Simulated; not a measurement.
# SbSc, r2SCAN: a self-consistent calculation at fixed positions

Program: an electronic-structure code (development build), plane waves with its own PAW datasets. The cell is a crystal's, with a point defect. It was generated, and needn't be a real material.

## Input

Lengths are in Å, energies in eV and positions fractional. Keys for the starting density, mixing and convergence are left out.

```yaml
crystal:
  lattice:
    - [-0.002848, 2.885516, 2.901436]
    - [2.892111, -0.040604, 2.939192]
    - [2.851954, 2.883116, -0.000447]
  atoms:
    - { symbol: Sb, position: [0.549487, 0.470853, 0.433015] }
    - { symbol: Sc, position: [0.031354, 0.02919, 0.853639] }
kpoints:
  mp_grid: { grid: [5, 5, 5], shift: [0.0, 0.5, 0.0] }
magnetization:
  spin_polarized: false
scf:
  occupations: { method: fermi_dirac, width: 0.0193 }
  lower_state_search: "off"
hamiltonian:
  pseudopotentials: { kind: paw }
  xc: r2scan
basis:
  ecutwfc: 500
```

## Result

- Free energy: -8641.6348 eV per cell, -4320.8174 eV per atom (its zero depends on the PAW datasets)
- Energy extrapolated to zero smearing: -8641.6346 eV per cell
- Valence electrons: 26
- k-points at the start of the run: 63
- Spin: not polarised

Electrons near each atom are the smooth valence density's integral over a sphere (radii in Å: Sb 1.40, Sc 1.40). The spheres may overlap, only waves up to 11 Å⁻¹ are summed, and the values aren't ionic charges.

| Atom | Electrons |
|---|---|
| Sb 1 | 13.43 |
| Sc 2 | 9.54 |

Long-wave Fourier components of the smooth valence density, as the integral over the cell of the density times exp(-iG·r), in electrons:

| h k l | d, Å | Re | Im |
|---|---|---|---|
| 0 1 0 | 3.393 | -2.91 | -3.09 |
| 1 0 0 | 3.336 | -2.58 | 1.65 |
| 0 0 1 | 3.331 | -4.78 | 1.48 |
| 1 1 1 | 3.331 | -3.47 | 0.70 |
| 1 1 0 | 2.920 | 14.3 | -3.39 |
| 1 0 1 | 2.904 | 13.2 | 4.96 |
| 0 1 1 | 2.873 | 11.5 | 8.93 |
| 0 1 -1 | 2.073 | 7.82 | -5.25 |
| 1 2 1 | 2.061 | 9.34 | 4.24 |
| 1 -1 0 | 2.058 | 9.50 | -2.90 |
| 2 1 1 | 2.046 | 9.91 | 1.30 |
| 1 0 -1 | 2.035 | 6.25 | -7.72 |
| 1 1 2 | 2.028 | 4.92 | 7.98 |
| 1 2 0 | 1.772 | -2.04 | -2.12 |

This state isn't known to be the ground state.
